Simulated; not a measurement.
# MnNi, PBEsol: a self-consistent calculation at fixed positions

Program: an electronic-structure code (development build), plane waves with its own PAW datasets. The cell is a known structure type with other elements put in, at an estimated volume. It was generated, and needn't be a real material.

## Input

Lengths are in Å, energies in eV and positions fractional. Keys for the starting density, mixing and convergence are left out.

```yaml
crystal:
  lattice:
    - [3.71498569, 1.85749284, 1.85749284]
    - [1.85749284, 3.71498569, 1.85749284]
    - [1.85749284, 1.85749284, 3.71498569]
  atoms:
    - { symbol: Mn, position: [0.0, 0.0, 0.0], spin: 3.48, spin_axis: [-0.842, -0.5066, -0.18546] }
    - { symbol: Ni, position: [0.5, 0.5, 0.5], spin: 1.54, spin_axis: [0.2316, -0.02895, -0.97238] }
kpoints:
  mp_grid: { grid: [8, 8, 8], shift: [0.0, 0.0, 0.0] }
magnetization:
  noncollinear: true
  spin_orbit: false
scf:
  occupations: { method: fermi_dirac, width: 0.0418 }
hamiltonian:
  pseudopotentials: { kind: paw }
  xc: pbesol
basis:
  ecutwfc: 420
```

## Result

The moments were held by a constraint that the input above leaves out: spin_locking {"lock_directions": true}.

- Free energy: -9673.0445 eV per cell, -4836.5222 eV per atom (its zero depends on the PAW datasets)
- Energy extrapolated to zero smearing: -9673.0290 eV per cell
- Valence electrons: 33
- k-points at the start of the run: 65
- Spin: spinor wavefunctions
- Total spin moment of the cell: about (-2.5, -1.5, -0.6) μB

Electrons near each atom are the smooth valence density's integral over a sphere (radii in Å: Mn 1.40, Ni 1.38). The spheres may overlap, only waves up to 11 Å⁻¹ are summed, and the values aren't ionic charges. The spin moments are the program's own, under a smooth weight round each atom that overlaps its neighbours', so an atom can show some of a neighbour's spin and they needn't add up to the total.

| Atom | Electrons | Spin moment (x, y, z), μB |
|---|---|---|
| Mn 1 | 14.57 | -2.32, -1.40, -0.51 |
| Ni 2 | 17.62 | -0.05, -0.03, -0.01 |

Long-wave Fourier components of the smooth valence density, as the integral over the cell of the density times exp(-iG·r), in electrons:

| h k l | d, Å | Re | Im |
|---|---|---|---|
| 1 1 1 | 4.290 | -3.21 | 0.00 |
| 1 0 0 | 2.240 | -3.10 | 0.00 |
| 0 0 1 | 2.240 | -3.10 | 0.00 |
| 0 1 0 | 2.240 | -3.10 | 0.00 |
| 1 0 1 | 2.145 | 19.0 | 0.00 |
| 1 1 0 | 2.145 | 19.0 | 0.00 |
| 0 1 1 | 2.145 | 19.0 | 0.00 |
| 2 2 2 | 2.145 | 19.0 | 0.00 |
| 2 1 1 | 1.857 | 16.7 | 0.00 |
| 1 1 2 | 1.857 | 16.7 | 0.00 |
| 1 2 1 | 1.857 | 16.7 | 0.00 |
| 2 1 2 | 1.705 | -2.74 | 0.00 |
| 2 2 1 | 1.705 | -2.74 | 0.00 |
| 1 2 2 | 1.705 | -2.74 | 0.00 |
